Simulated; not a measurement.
# O4Cu4Li4, PBE: a self-consistent calculation at fixed positions

Program: an electronic-structure code (development build), plane waves with its own PAW datasets. The cell is strained, with displaced atoms. It was generated, and needn't be a real material.

## Input

Lengths are in Å, energies in eV and positions fractional. Keys for the starting density, mixing and convergence are left out.

```yaml
crystal:
  lattice:
    - [-0.000299, 0.000611, 3.874406]
    - [4.294131, -4.311721, 1.936186]
    - [4.311664, 4.328955, -1.936854]
  atoms:
    - { symbol: O, position: [0.011739, 0.297655, 0.306423] }
    - { symbol: O, position: [0.297731, 0.677372, 0.296786] }
    - { symbol: O, position: [0.016843, 0.695324, 0.690646] }
    - { symbol: O, position: [0.717135, 0.315627, 0.716274] }
    - { symbol: Cu, position: [0.140566, 0.007845, 0.324708] }
    - { symbol: Cu, position: [0.166315, 0.693962, 0.993204] }
    - { symbol: Cu, position: [0.85137, 0.003482, 0.690156] }
    - { symbol: Cu, position: [0.815105, 0.334404, 0.989054] }
    - { symbol: Li, position: [0.139984, 0.366747, 0.630938] }
    - { symbol: Li, position: [0.472141, 0.380452, 0.352446] }
    - { symbol: Li, position: [0.859432, 0.631661, 0.373247] }
    - { symbol: Li, position: [0.498344, 0.623431, 0.624929] }
kpoints:
  mp_grid: { grid: [5, 3, 3], shift: [0.5, 0.0, 0.5] }
magnetization:
  spin_polarized: false
scf:
  occupations: { method: gaussian, width: 0.0116 }
  lower_state_search: "off"
hamiltonian:
  pseudopotentials: { kind: paw }
  xc: pbe
basis:
  ecutwfc: 420
```

## Result

- Free energy: -29592.6112 eV per cell, -2466.0509 eV per atom (its zero depends on the PAW datasets)
- Energy extrapolated to zero smearing: -29592.6112 eV per cell
- Valence electrons: 112
- k-points at the start of the run: 23
- Spin: not polarised

Electrons near each atom are the smooth valence density's integral over a sphere (radii in Å: O 0.95, Cu 1.40, Li 1.40). The spheres may overlap, only waves up to 11 Å⁻¹ are summed, and the values aren't ionic charges.

| Atom | Electrons |
|---|---|
| O 1 | 5.73 |
| O 2 | 5.71 |
| O 3 | 5.73 |
| O 4 | 5.80 |
| Cu 5 | 18.88 |
| Cu 6 | 18.96 |
| Cu 7 | 18.82 |
| Cu 8 | 19.31 |
| Li 9 | 3.46 |
| Li 10 | 3.67 |
| Li 11 | 3.54 |
| Li 12 | 3.61 |

Long-wave Fourier components of the smooth valence density, as the integral over the cell of the density times exp(-iG·r), in electrons:

| h k l | d, Å | Re | Im |
|---|---|---|---|
| 0 0 1 | 6.110 | 7.05 | 2.52 |
| 0 1 0 | 6.085 | 4.77 | -0.05 |
| 0 1 -1 | 4.321 | -20.9 | 1.17 |
| 0 1 1 | 4.303 | -21.1 | 1.10 |
| 1 0 0 | 3.536 | 38.9 | 0.13 |
| 1 1 -1 | 3.535 | 38.0 | -1.88 |
| 1 0 -1 | 3.533 | 33.8 | 1.39 |
| 1 1 0 | 3.533 | 43.1 | -0.62 |
| 0 0 2 | 3.055 | -5.49 | 5.57 |
| 0 2 0 | 3.043 | -2.19 | 0.58 |
| 1 0 1 | 2.737 | -22.6 | 3.20 |
| 1 1 -2 | 2.737 | -18.9 | -4.86 |
| 0 1 -2 | 2.735 | -26.7 | 2.56 |
| 1 1 1 | 2.734 | -14.0 | 2.47 |

This state isn't known to be the ground state.
